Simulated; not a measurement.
# Ge2Ca2O8, PBE: a self-consistent calculation at fixed positions

Program: an electronic-structure code (development build), plane waves with its own PAW datasets. The cell is a known structure type with other elements put in, then strained and with its atoms displaced. It was generated, and needn't be a real material.

## Input

Lengths are in Å, energies in eV and positions fractional. Keys for the starting density, mixing and convergence are left out.

```yaml
crystal:
  lattice:
    - [-0.00873, 5.122793, -0.061109]
    - [4.993786, -0.00873, -0.062401]
    - [2.55989, 2.622999, -5.584895]
  atoms:
    - { symbol: Ge, position: [0.99518, 0.986677, 0.014029] }
    - { symbol: Ge, position: [0.766821, 0.247992, 0.50833] }
    - { symbol: Ca, position: [0.494827, 0.496044, 0.996326] }
    - { symbol: Ca, position: [0.236504, 0.795334, 0.498625] }
    - { symbol: O, position: [0.239483, 0.391165, 0.847433] }
    - { symbol: O, position: [0.108029, 0.175666, 0.317405] }
    - { symbol: O, position: [0.9123, 0.807038, 0.829567] }
    - { symbol: O, position: [0.563999, 0.541331, 0.301189] }
    - { symbol: O, position: [0.462391, 0.885056, 0.671261] }
    - { symbol: O, position: [0.618786, 0.086545, 0.171267] }
    - { symbol: O, position: [0.863112, 0.46334, 0.640155] }
    - { symbol: O, position: [0.210272, 0.733253, 0.180177] }
kpoints:
  mp_grid: { grid: [4, 4, 3], shift: [0.5, 0.0, 0.0] }
magnetization:
  spin_polarized: false
scf:
  occupations: { method: fermi_dirac }
  lower_state_search: "off"
hamiltonian:
  pseudopotentials: { kind: paw }
  xc: pbe
basis:
  ecutwfc: 420
```

## Result

- Free energy: -16756.7196 eV per cell, -1396.3933 eV per atom (its zero depends on the PAW datasets)
- Energy extrapolated to zero smearing: -16756.4975 eV per cell
- Valence electrons: 96
- k-points at the start of the run: 24
- Spin: not polarised

Electrons near each atom are the smooth valence density's integral over a sphere (radii in Å: Ge 1.40, Ca 1.40, O 0.95). The spheres may overlap, only waves up to 11 Å⁻¹ are summed, and the values aren't ionic charges.

| Atom | Electrons |
|---|---|
| Ge 1 | 13.18 |
| Ge 2 | 13.52 |
| Ca 3 | 9.06 |
| Ca 4 | 9.19 |
| O 5 | 5.50 |
| O 6 | 5.63 |
| O 7 | 5.55 |
| O 8 | 5.42 |
| O 9 | 5.54 |
| O 10 | 5.53 |
| O 11 | 5.60 |
| O 12 | 5.50 |

Long-wave Fourier components of the smooth valence density, as its integral over the cell times exp(-iG·r), in electrons:

| h k l | d, Å | Re | Im |
|---|---|---|---|
| 0 0 1 | 5.521 | 0.57 | -1.94 |
| 1 0 1 | 4.689 | -0.20 | -2.78 |
| 1 0 0 | 4.604 | 5.57 | 1.37 |
| 0 1 1 | 4.592 | 0.26 | 2.67 |
| 0 1 0 | 4.508 | 3.85 | -0.35 |
| 1 -1 0 | 3.582 | -1.45 | 0.35 |
| 1 1 1 | 3.568 | -0.66 | 4.98 |
| 1 1 2 | 3.045 | 25.4 | -2.06 |
| 1 0 2 | 3.023 | 12.9 | 9.77 |
| 1 -1 -1 | 3.006 | 29.4 | 3.79 |
| 1 -1 1 | 3.003 | 31.0 | -0.69 |
| 0 1 2 | 2.998 | 8.29 | -12.0 |
| 1 0 -1 | 2.955 | 5.96 | -10.0 |
| 1 1 0 | 2.951 | 26.8 | -1.90 |

This state isn't known to be the ground state.
